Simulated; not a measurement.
# LaPd2Sn2, PBE: a self-consistent calculation at fixed positions

Program: an electronic-structure code (development build), plane waves with its own PAW datasets. The cell is a known structure type with other elements put in, then strained and with its atoms displaced. It was generated, and needn't be a real material.

## Input

Lengths are in Å, energies in eV and positions fractional. Keys for the starting density, mixing and convergence are left out.

```yaml
crystal:
  lattice:
    - [0.038656, 4.777353, 0.088827]
    - [4.747559, 0.038656, 0.034036]
    - [2.353863, 2.305583, -5.339554]
  atoms:
    - { symbol: La, position: [0.017489, 0.979259, 0.985549] }
    - { symbol: Pd, position: [0.711856, 0.191576, 0.543377] }
    - { symbol: Pd, position: [0.182598, 0.79076, 0.508102] }
    - { symbol: Sn, position: [0.360723, 0.352808, 0.222022] }
    - { symbol: Sn, position: [0.606011, 0.565937, 0.768637] }
kpoints:
  mp_grid: { grid: [4, 4, 4], shift: [0.5, 0.5, 0.0] }
magnetization:
  spin_polarized: false
scf:
  occupations: { method: fermi_dirac }
  lower_state_search: "off"
hamiltonian:
  pseudopotentials: { kind: paw }
  xc: pbe
basis:
  ecutwfc: 420
```

## Result

- Free energy: -32246.8496 eV per cell, -6449.3699 eV per atom (its zero depends on the PAW datasets)
- Energy extrapolated to zero smearing: -32246.8104 eV per cell
- Valence electrons: 75
- k-points at the start of the run: 32
- Spin: not polarised

Electrons near each atom are the smooth valence density's integral over a sphere (radii in Å: La 1.40, Pd 1.40, Sn 1.40). The spheres may overlap, only waves up to 11 Å⁻¹ are summed, and the values aren't ionic charges.

| Atom | Electrons |
|---|---|
| La 1 | 8.10 |
| Pd 2 | 17.24 |
| Pd 3 | 17.27 |
| Sn 4 | 12.45 |
| Sn 5 | 12.51 |

Long-wave Fourier components of the smooth valence density, as its integral over the cell times exp(-iG·r), in electrons:

| h k l | d, Å | Re | Im |
|---|---|---|---|
| 0 0 1 | 5.398 | -19.7 | 5.82 |
| 1 0 0 | 4.428 | -6.13 | -1.46 |
| 0 1 0 | 4.368 | -0.67 | -2.85 |
| 0 1 1 | 4.323 | -14.2 | -2.25 |
| 1 0 1 | 4.307 | -15.9 | -3.34 |
| 1 1 1 | 3.393 | -3.37 | 1.69 |
| 1 -1 0 | 3.340 | -0.34 | -10.1 |
| 1 0 -1 | 2.927 | 13.3 | 0.15 |
| 1 1 0 | 2.921 | 26.3 | 9.20 |
| 0 1 -1 | 2.887 | 2.22 | -0.12 |
| 1 -1 -1 | 2.861 | 23.5 | 7.83 |
| 0 1 2 | 2.849 | 13.7 | 3.31 |
| 1 1 2 | 2.826 | 27.9 | 3.11 |
| 1 0 2 | 2.823 | 17.7 | 1.50 |

This state isn't known to be the ground state.
